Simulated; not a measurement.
# Rb2Br6W, PBE: a self-consistent calculation at fixed positions

Program: an electronic-structure code (development build), plane waves with its own PAW datasets. The cell is strained, with displaced atoms. It was generated, and needn't be a real material.

## Input

Lengths are in Å, energies in eV and positions fractional. Keys for the starting density, mixing and convergence are left out.

```yaml
crystal:
  lattice:
    - [-0.019804, 5.247917, 5.42644]
    - [5.195179, 0.014457, 5.392179]
    - [5.157289, 5.175767, 0.052347]
  atoms:
    - { symbol: Rb, position: [0.225973, 0.248365, 0.278911] }
    - { symbol: Rb, position: [0.768191, 0.729321, 0.733434] }
    - { symbol: Br, position: [0.758862, 0.282808, 0.205497] }
    - { symbol: Br, position: [0.271707, 0.736252, 0.234521] }
    - { symbol: Br, position: [0.211765, 0.802091, 0.737253] }
    - { symbol: Br, position: [0.726558, 0.240718, 0.783395] }
    - { symbol: Br, position: [0.242027, 0.205606, 0.775832] }
    - { symbol: Br, position: [0.784906, 0.736646, 0.233275] }
    - { symbol: W, position: [0.036029, 0.000927, 0.975509] }
kpoints:
  mp_grid: { grid: [3, 3, 3], shift: [0.0, 0.5, 0.0] }
magnetization:
  spin_polarized: false
scf:
  occupations: { method: gaussian, width: 0.1966 }
  lower_state_search: "off"
hamiltonian:
  pseudopotentials: { kind: paw }
  xc: pbe
basis:
  ecutwfc: 420
```

## Result

- Free energy: -33626.4622 eV per cell, -3736.2736 eV per atom (its zero depends on the PAW datasets)
- Energy extrapolated to zero smearing: -33626.3498 eV per cell
- Valence electrons: 74
- k-points at the start of the run: 14
- Spin: not polarised

Electrons near each atom are the smooth valence density's integral over a sphere (radii in Å: Rb 1.40, Br 1.40, W 1.40). The spheres may overlap, only waves up to 11 Å⁻¹ are summed, and the values aren't ionic charges.

| Atom | Electrons |
|---|---|
| Rb 1 | 7.45 |
| Rb 2 | 7.44 |
| Br 3 | 6.09 |
| Br 4 | 6.10 |
| Br 5 | 6.28 |
| Br 6 | 6.09 |
| Br 7 | 6.37 |
| Br 8 | 6.08 |
| W 9 | 12.56 |

Long-wave Fourier components of the smooth valence density, as its integral over the cell times exp(-iG·r), in electrons:

| h k l | d, Å | Re | Im |
|---|---|---|---|
| 1 0 0 | 6.117 | 14.8 | -2.28 |
| 1 1 1 | 6.085 | 14.1 | -0.67 |
| 0 1 0 | 6.066 | 12.3 | -0.11 |
| 0 0 1 | 6.006 | 13.8 | 1.71 |
| 1 1 0 | 5.383 | 8.18 | -5.79 |
| 1 0 1 | 5.204 | 7.67 | 1.62 |
| 0 1 1 | 5.186 | 8.26 | 3.88 |
| 2 1 1 | 3.772 | 11.2 | -1.37 |
| 1 2 1 | 3.741 | 11.8 | 1.36 |
| 1 0 -1 | 3.728 | 10.6 | -1.18 |
| 0 1 -1 | 3.711 | 10.9 | -6.28 |
| 1 -1 0 | 3.694 | 11.4 | -6.74 |
| 1 1 2 | 3.653 | 11.3 | -0.08 |
| 2 1 0 | 3.239 | 2.60 | -4.08 |

This state isn't known to be the ground state.
